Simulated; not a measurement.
# P2Eu2Au, a composed functional: a self-consistent calculation at fixed positions

Program: an electronic-structure code (development build), plane waves with its own PAW datasets. The cell is a crystal's, with a point defect. It was generated, and needn't be a real material.

## Input

Lengths are in Å, energies in eV and positions fractional. Keys for the starting density, mixing and convergence are left out.

```yaml
crystal:
  lattice:
    - [4.354857, -0.03769, -0.022754]
    - [-2.210069, 3.753157, 0.059864]
    - [-0.043567, 0.107199, 8.200534]
  atoms:
    - { symbol: P, position: [0.339954, 0.659313, 0.248976] }
    - { symbol: P, position: [0.632045, 0.325222, 0.722345] }
    - { symbol: Eu, position: [0.991814, 0.975721, 0.007097], spin: 7.0 }
    - { symbol: Eu, position: [0.961867, 0.010792, 0.507493], spin: 7.0 }
    - { symbol: Au, position: [0.621361, 0.302324, 0.245674] }
kpoints:
  mp_grid: { grid: [3, 3, 1], shift: [0, 0, 0] }
magnetization:
  spin_polarized: true
scf:
  occupations: { method: fermi_dirac }
hamiltonian:
  pseudopotentials: { kind: paw }
  xc: { exchange: pbesol, correlation: pbesol, exx: { coeff: 0.214 } }
basis:
  ecutwfc: 420
```

## Result

The hybrid ran on the mesh above. Its free energy and density were then corrected to a 5×5×3 mesh, by adding the change that a PBEsol run showed between the two meshes.

- Free energy: -31912.8396 eV per cell, -6382.5679 eV per atom (its zero depends on the PAW datasets)
- Valence electrons: 63
- k-points at the start of the run: 5
- Spin: collinear
- Total spin moment of the cell: about 13.2 μB

Electrons near each atom are the smooth valence density's integral over a sphere (radii in Å: P 1.39, Eu 1.40, Au 1.40). The spheres may overlap, only waves up to 11 Å⁻¹ are summed, and the values aren't ionic charges. The spin moments are the program's own, from other spheres that don't overlap.

| Atom | Electrons | Spin moment, μB |
|---|---|---|
| P 1 | 4.66 | -0.02 |
| P 2 | 4.21 | -0.56 |
| Eu 3 | 14.78 | 6.87 |
| Eu 4 | 14.78 | 6.77 |
| Au 5 | 18.03 | 0.00 |

Long-wave Fourier components of the smooth valence density, as its integral over the cell times exp(-iG·r), in electrons:

| h k l | d, Å | Re | Im |
|---|---|---|---|
| 0 0 1 | 8.198 | -0.28 | -17.6 |
| 0 0 2 | 4.099 | 3.91 | -4.13 |
| 1 -1 0 | 3.790 | 14.6 | -10.4 |
| 1 0 0 | 3.733 | 9.40 | 12.5 |
| 0 1 0 | 3.733 | 15.7 | -12.2 |
| 1 -1 -1 | 3.469 | 8.23 | -10.0 |
| 0 1 1 | 3.431 | -8.24 | 6.83 |
| 1 -1 1 | 3.411 | -7.29 | 1.29 |
| 1 0 1 | 3.403 | 5.57 | 6.98 |
| 1 0 -1 | 3.392 | -4.95 | -11.1 |
| 0 1 -1 | 3.365 | 8.18 | -1.95 |
| 1 -1 -2 | 2.814 | 24.5 | 12.9 |
| 0 1 2 | 2.796 | 22.2 | 9.80 |
| 1 0 2 | 2.766 | 28.3 | -5.43 |

This state isn't known to be the ground state.
